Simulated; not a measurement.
# Br6Bi2Rb2, Hartree-Fock: a self-consistent calculation at fixed positions

Program: an electronic-structure code (development build), plane waves with its own PAW datasets. The cell is a known structure type with other elements put in, then strained and with its atoms displaced. It was generated, and needn't be a real material.

## Input

Lengths are in Å, energies in eV and positions fractional. Keys for the starting density, mixing and convergence are left out.

```yaml
crystal:
  lattice:
    - [0.268733, 7.442887, 0.22725]
    - [3.079853, -3.431438, 5.511024]
    - [5.720976, 3.747551, -5.600392]
  atoms:
    - { symbol: Br, position: [0.263366, 0.208407, 0.630515] }
    - { symbol: Br, position: [0.72506, 0.785893, 0.377516] }
    - { symbol: Bi, position: [0.018827, 0.010054, 0.970263] }
    - { symbol: Rb, position: [0.746078, 0.301708, 0.768972] }
    - { symbol: Rb, position: [0.209319, 0.734284, 0.245329] }
    - { symbol: Bi, position: [0.45909, 0.471757, 0.472483] }
    - { symbol: Br, position: [0.267851, 0.209599, 0.142655] }
    - { symbol: Br, position: [0.217525, 0.753846, 0.847779] }
    - { symbol: Br, position: [0.731812, 0.755814, 0.814609] }
    - { symbol: Br, position: [0.79439, 0.223948, 0.165035] }
kpoints:
  mp_grid: { grid: [2, 2, 1], shift: [0, 0, 0] }
magnetization:
  spin_polarized: false
scf:
  occupations: { method: fermi_dirac }
hamiltonian:
  pseudopotentials: { kind: paw }
  xc: hf
basis:
  ecutwfc: 420
```

## Result

The hybrid ran on the mesh above. Its free energy and density were then corrected to a 3×3×3 mesh, by adding the change that a PBE run showed between the two meshes.

- Free energy: -47441.6520 eV per cell, -4744.1652 eV per atom (its zero depends on the PAW datasets)
- Valence electrons: 90
- k-points at the start of the run: 4
- Spin: not polarised

Electrons near each atom are the smooth valence density's integral over a sphere (radii in Å: Br 1.40, Bi 1.40, Rb 1.40). The spheres may overlap, only waves up to 11 Å⁻¹ are summed, and the values aren't ionic charges.

| Atom | Electrons |
|---|---|
| Br 1 | 6.34 |
| Br 2 | 6.30 |
| Bi 3 | 12.85 |
| Rb 4 | 7.44 |
| Rb 5 | 7.43 |
| Bi 6 | 12.95 |
| Br 7 | 6.30 |
| Br 8 | 6.30 |
| Br 9 | 6.23 |
| Br 10 | 6.32 |

Long-wave Fourier components of the smooth valence density, as its integral over the cell times exp(-iG·r), in electrons:

| h k l | d, Å | Re | Im |
|---|---|---|---|
| 0 0 1 | 7.683 | 5.07 | 0.95 |
| 1 0 0 | 6.385 | 1.87 | -4.59 |
| 0 1 0 | 6.210 | 2.44 | -2.29 |
| 1 -1 1 | 6.031 | -3.63 | -0.89 |
| 1 0 1 | 5.856 | 19.0 | 2.55 |
| 0 1 -1 | 5.649 | 20.7 | -1.60 |
| 1 -1 0 | 5.392 | 20.9 | -2.82 |
| 1 0 -1 | 4.312 | 27.1 | -1.54 |
| 0 1 1 | 4.287 | 22.1 | 1.28 |
| 1 -1 2 | 4.285 | 27.3 | 7.56 |
| 1 1 0 | 3.877 | 20.3 | 1.63 |
| 1 0 2 | 3.844 | -10.3 | -5.89 |
| 0 0 2 | 3.841 | 0.59 | 7.37 |
| 0 1 -2 | 3.763 | 21.0 | -1.88 |

This state isn't known to be the ground state.
